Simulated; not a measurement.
# Ni2Si6P8, a composed functional: a self-consistent calculation at fixed positions

Program: an electronic-structure code (development build), plane waves with its own PAW datasets. The cell is a slab in vacuum. It was generated, and needn't be a real material.

## Input

Lengths are in Å, energies in eV and positions fractional. Keys for the starting density, mixing and convergence are left out.

```yaml
crystal:
  lattice:
    - [5.384506, 0.0, 0.0]
    - [2.817907, -5.700414, 0.0]
    - [0.0, 0.0, 17.126687]
  atoms:
    - { symbol: Ni, position: [0.916261, 0.151466, 0.109048] }
    - { symbol: Ni, position: [0.742001, 0.559966, 0.396377] }
    - { symbol: Si, position: [0.364647, 0.329026, 0.25864] }
    - { symbol: Si, position: [0.144748, 0.76456, 0.536838] }
    - { symbol: P, position: [0.569826, 0.44383, 0.173603] }
    - { symbol: P, position: [0.395256, 0.80133, 0.432937] }
    - { symbol: P, position: [0.841081, 0.863556, 0.085285] }
    - { symbol: P, position: [0.616037, 0.292347, 0.365773] }
    - { symbol: P, position: [0.099394, 0.260835, 0.021845] }
    - { symbol: P, position: [0.95818, 0.681336, 0.292319] }
    - { symbol: P, position: [0.211089, 0.086322, 0.202729] }
    - { symbol: P, position: [0.109301, 0.417909, 0.483667] }
    - { symbol: Si, position: [0.20249, 0.558385, 0.040384] }
    - { symbol: Si, position: [0.05648, 0.934729, 0.323244] }
    - { symbol: Si, position: [0.672261, 0.763083, 0.195215] }
    - { symbol: Si, position: [0.520685, 0.12189, 0.475329] }
kpoints:
  mp_grid: { grid: [4, 3, 1], shift: [0.0, 0.0, 0.0] }
magnetization:
  spin_polarized: false
scf:
  occupations: { method: fermi_dirac }
  lower_state_search: "off"
hamiltonian:
  pseudopotentials: { kind: paw }
  xc: { exchange: { b88: 0.12, rpbe: 0.88 }, correlation: pbe }
basis:
  ecutwfc: 420
```

## Result

- Free energy: -21589.7862 eV per cell, -1349.3616 eV per atom (its zero depends on the PAW datasets)
- Energy extrapolated to zero smearing: -21589.6429 eV per cell
- Valence electrons: 100
- k-points at the start of the run: 7
- Spin: not polarised

Electrons near each atom are the smooth valence density's integral over a sphere (radii in Å: Ni 1.38, Si 1.40, P 1.39). The spheres may overlap, only waves up to 11 Å⁻¹ are summed, and the values aren't ionic charges.

| Atom | Electrons |
|---|---|
| Ni 1 | 18.31 |
| Ni 2 | 18.23 |
| Si 3 | 3.75 |
| Si 4 | 2.96 |
| P 5 | 4.70 |
| P 6 | 5.08 |
| P 7 | 4.82 |
| P 8 | 4.77 |
| P 9 | 4.53 |
| P 10 | 5.06 |
| P 11 | 4.67 |
| P 12 | 4.52 |
| Si 13 | 3.27 |
| Si 14 | 3.55 |
| Si 15 | 3.56 |
| Si 16 | 3.30 |

Long-wave Fourier components of the smooth valence density, as its integral over the cell times exp(-iG·r), in electrons:

| h k l | d, Å | Re | Im |
|---|---|---|---|
| 0 0 1 | 17.127 | -5.89 | -56.4 |
| 0 0 2 | 8.563 | 12.4 | -1.80 |
| 0 0 3 | 5.709 | -5.61 | -33.4 |
| 0 1 0 | 5.700 | -7.42 | -6.78 |
| 0 1 1 | 5.409 | 13.8 | -13.2 |
| 0 1 -1 | 5.409 | 22.8 | -20.0 |
| 1 1 0 | 4.910 | 7.22 | -15.8 |
| 1 0 0 | 4.827 | 15.4 | 17.7 |
| 0 1 2 | 4.745 | -19.5 | -24.4 |
| 0 1 -2 | 4.745 | 13.3 | 20.8 |
| 1 1 1 | 4.720 | 1.91 | -0.87 |
| 1 1 -1 | 4.720 | 23.2 | 11.3 |
| 1 0 1 | 4.646 | 29.9 | -10.4 |
| 1 0 -1 | 4.646 | 0.32 | 3.34 |

This state isn't known to be the ground state.
